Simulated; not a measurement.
# Ag3Bi3TeS5, a composed functional: a self-consistent calculation at fixed positions

Program: an electronic-structure code (development build), plane waves with its own PAW datasets. The cell is a crystal's, with a point defect. It was generated, and needn't be a real material.

## Input

Lengths are in Å, energies in eV and positions fractional. Keys for the starting density, mixing and convergence are left out.

```yaml
crystal:
  lattice:
    - [2.028528, 3.496659, 0.004444]
    - [-2.030707, 3.497917, 0.004096]
    - [0.001633, 0.023091, 19.039646]
  atoms:
    - { symbol: Ag, position: [0.083923, 0.925464, 0.999646] }
    - { symbol: Ag, position: [0.431445, 0.231339, 0.67081] }
    - { symbol: Ag, position: [0.602669, 0.744166, 0.333039] }
    - { symbol: Bi, position: [0.004102, 0.010601, 0.5028] }
    - { symbol: Bi, position: [0.300665, 0.319459, 0.159687] }
    - { symbol: Bi, position: [0.713579, 0.672474, 0.829915] }
    - { symbol: Te, position: [0.024627, 0.923368, 0.244838] }
    - { symbol: S, position: [0.086977, 0.909073, 0.750309] }
    - { symbol: S, position: [0.395728, 0.279113, 0.935492] }
    - { symbol: S, position: [0.727182, 0.751448, 0.081131] }
    - { symbol: S, position: [0.366244, 0.372533, 0.413794] }
    - { symbol: S, position: [0.754954, 0.607185, 0.570734] }
kpoints:
  mp_grid: { grid: [5, 5, 1], shift: [0.5, 0.5, 0.0] }
magnetization:
  spin_polarized: false
scf:
  occupations: { method: fermi_dirac }
  lower_state_search: "off"
hamiltonian:
  pseudopotentials: { kind: paw }
  xc: { exchange: { rpbe: 0.11, pbe: 0.89 }, correlation: pbesol }
basis:
  ecutwfc: 420
```

## Result

- Free energy: -71561.9584 eV per cell, -5963.4965 eV per atom (its zero depends on the PAW datasets)
- Energy extrapolated to zero smearing: -71561.9483 eV per cell
- Valence electrons: 148
- k-points at the start of the run: 13
- Spin: not polarised

Electrons near each atom are the smooth valence density's integral over a sphere (radii in Å: Ag 1.40, Bi 1.40, Te 1.40, S 1.32). The spheres may overlap, only waves up to 11 Å⁻¹ are summed, and the values aren't ionic charges.

| Atom | Electrons |
|---|---|
| Ag 1 | 18.04 |
| Ag 2 | 17.87 |
| Ag 3 | 18.06 |
| Bi 4 | 12.75 |
| Bi 5 | 12.96 |
| Bi 6 | 12.65 |
| Te 7 | 14.37 |
| S 8 | 5.31 |
| S 9 | 5.21 |
| S 10 | 5.43 |
| S 11 | 5.27 |
| S 12 | 5.38 |

Long-wave Fourier components of the smooth valence density, as its integral over the cell times exp(-iG·r), in electrons:

| h k l | d, Å | Re | Im |
|---|---|---|---|
| 0 0 1 | 19.040 | 1.46 | -9.92 |
| 0 0 2 | 9.520 | -7.98 | -1.86 |
| 0 0 3 | 6.346 | 13.5 | 5.49 |
| 0 0 4 | 4.760 | 12.1 | -0.02 |
| 0 0 5 | 3.808 | -0.08 | -1.47 |
| 0 1 0 | 3.512 | 21.2 | 12.0 |
| 1 0 0 | 3.510 | 0.52 | -5.72 |
| 1 1 0 | 3.497 | 0.48 | 5.82 |
| 0 1 1 | 3.454 | 17.0 | 0.93 |
| 0 1 -1 | 3.453 | -11.3 | 11.4 |
| 1 0 1 | 3.453 | 8.64 | -16.2 |
| 1 0 -1 | 3.451 | 14.1 | -0.46 |
| 1 1 1 | 3.441 | -1.38 | -3.87 |
| 1 1 -1 | 3.438 | 8.97 | 8.55 |

This state isn't known to be the ground state.
